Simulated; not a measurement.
# LiBr, a composed functional: a self-consistent calculation at fixed positions

Program: an electronic-structure code (development build), plane waves with its own PAW datasets. The cell is strained, with displaced atoms. It was generated, and needn't be a real material.

## Input

Lengths are in Å, energies in eV and positions fractional. Keys for the starting density, mixing and convergence are left out.

```yaml
crystal:
  lattice:
    - [-0.018279, 2.814586, 2.848493]
    - [2.760782, 9.7e-05, 2.830117]
    - [2.741707, 2.777136, 0.019171]
  atoms:
    - { symbol: Li, position: [0.977853, 0.075564, 0.993978] }
    - { symbol: Br, position: [0.424575, 0.54148, 0.537538] }
kpoints:
  mp_grid: { grid: [3, 3, 3], shift: [0, 0, 0] }
magnetization:
  spin_polarized: false
scf:
  occupations: { method: fermi_dirac }
hamiltonian:
  pseudopotentials: { kind: paw }
  xc:
    exchange: pbe
    correlation: pbe
    exx: [{ coeff: 0.267, omega: 1.082 }, { coeff: 0.121 }]
basis:
  ecutwfc: 420
```

## Result

The hybrid ran on the mesh above. Its free energy and density were then corrected to a 6×6×6 mesh, by adding the change that a PBE run showed between the two meshes.

- Free energy: -2992.7230 eV per cell, -1496.3615 eV per atom (its zero depends on the PAW datasets)
- Valence electrons: 10
- k-points at the start of the run: 14
- Spin: not polarised

Electrons near each atom are the smooth valence density's integral over a sphere (radii in Å: Li 1.40, Br 1.40). The spheres may overlap, only waves up to 11 Å⁻¹ are summed, and the values aren't ionic charges.

| Atom | Electrons |
|---|---|
| Li 1 | 2.49 |
| Br 2 | 6.13 |

Long-wave Fourier components of the smooth valence density, as its integral over the cell times exp(-iG·r), in electrons:

| h k l | d, Å | Re | Im |
|---|---|---|---|
| 1 0 0 | 3.256 | -1.10 | -1.29 |
| 0 1 0 | 3.228 | -1.52 | -0.02 |
| 1 1 1 | 3.227 | -1.51 | -0.50 |
| 0 0 1 | 3.198 | -1.29 | 0.85 |
| 1 1 0 | 2.829 | 4.14 | -0.05 |
| 1 0 1 | 2.795 | 4.13 | 0.89 |
| 0 1 1 | 2.760 | 3.68 | -1.88 |
| 2 1 1 | 2.002 | 2.14 | 0.08 |
| 1 -1 0 | 1.977 | 1.72 | 1.31 |
| 1 2 1 | 1.976 | 1.71 | -1.23 |
| 0 1 -1 | 1.976 | 1.97 | -0.75 |
| 1 0 -1 | 1.975 | 1.99 | 0.58 |
| 1 1 2 | 1.951 | 2.03 | -0.54 |
| 2 1 0 | 1.709 | 1.22 | -0.35 |

This state isn't known to be the ground state.
